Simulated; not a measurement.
# H2, PBE: a self-consistent calculation at fixed positions

Program: an electronic-structure code (development build), plane waves with its own PAW datasets. The cell is a crystal's, with a point defect. It was generated, and needn't be a real material.

## Input

Lengths are in Å, energies in eV and positions fractional. Keys for the starting density, mixing and convergence are left out.

```yaml
crystal:
  lattice:
    - [0.004961, 2.767599, 2.874857]
    - [2.896314, -0.049588, 2.929406]
    - [2.914579, 2.840413, -0.067854]
  atoms:
    - { symbol: H, position: [0.376871, 0.25114, 0.210369] }
    - { symbol: H, position: [0.66433, 0.831276, 0.77284] }
kpoints:
  mp_grid: { grid: [6, 5, 5], shift: [0.0, 0.5, 0.0] }
magnetization:
  spin_polarized: false
scf:
  occupations: { method: fermi_dirac }
  lower_state_search: "off"
hamiltonian:
  pseudopotentials: { kind: paw }
  xc: pbe
basis:
  ecutwfc: 420
```

## Result

- Free energy: -26.6556 eV per cell, -13.3278 eV per atom (its zero depends on the PAW datasets)
- Energy extrapolated to zero smearing: -26.6446 eV per cell
- Valence electrons: 2
- k-points at the start of the run: 76
- Spin: not polarised

Electrons near each atom are the smooth valence density's integral over a sphere (radii in Å: H 0.66). The spheres may overlap, only waves up to 11 Å⁻¹ are summed, and the values aren't ionic charges.

| Atom | Electrons |
|---|---|
| H 1 | 0.39 |
| H 2 | 0.39 |

Long-wave Fourier components of the smooth valence density, as its integral over the cell times exp(-iG·r), in electrons:

| h k l | d, Å | Re | Im |
|---|---|---|---|
| 0 0 1 | 3.396 | 0.23 | 0.01 |
| 0 1 0 | 3.368 | 0.32 | -0.08 |
| 1 1 1 | 3.291 | 0.26 | -0.09 |
| 1 0 0 | 3.283 | -0.76 | 0.10 |
| 1 1 0 | 2.934 | -0.84 | 0.34 |
| 0 1 1 | 2.903 | -0.85 | 0.18 |
| 1 0 1 | 2.827 | -0.82 | 0.06 |
| 0 1 -1 | 2.080 | 0.56 | -0.18 |
| 1 0 -1 | 2.068 | 0.37 | -0.07 |
| 1 2 1 | 2.059 | 0.49 | -0.33 |
| 1 1 2 | 2.033 | 0.55 | -0.16 |
| 1 -1 0 | 2.017 | 0.32 | 0.04 |
| 2 1 1 | 1.994 | 0.30 | -0.15 |
| 1 1 -1 | 1.786 | -0.24 | 0.11 |

This state isn't known to be the ground state.
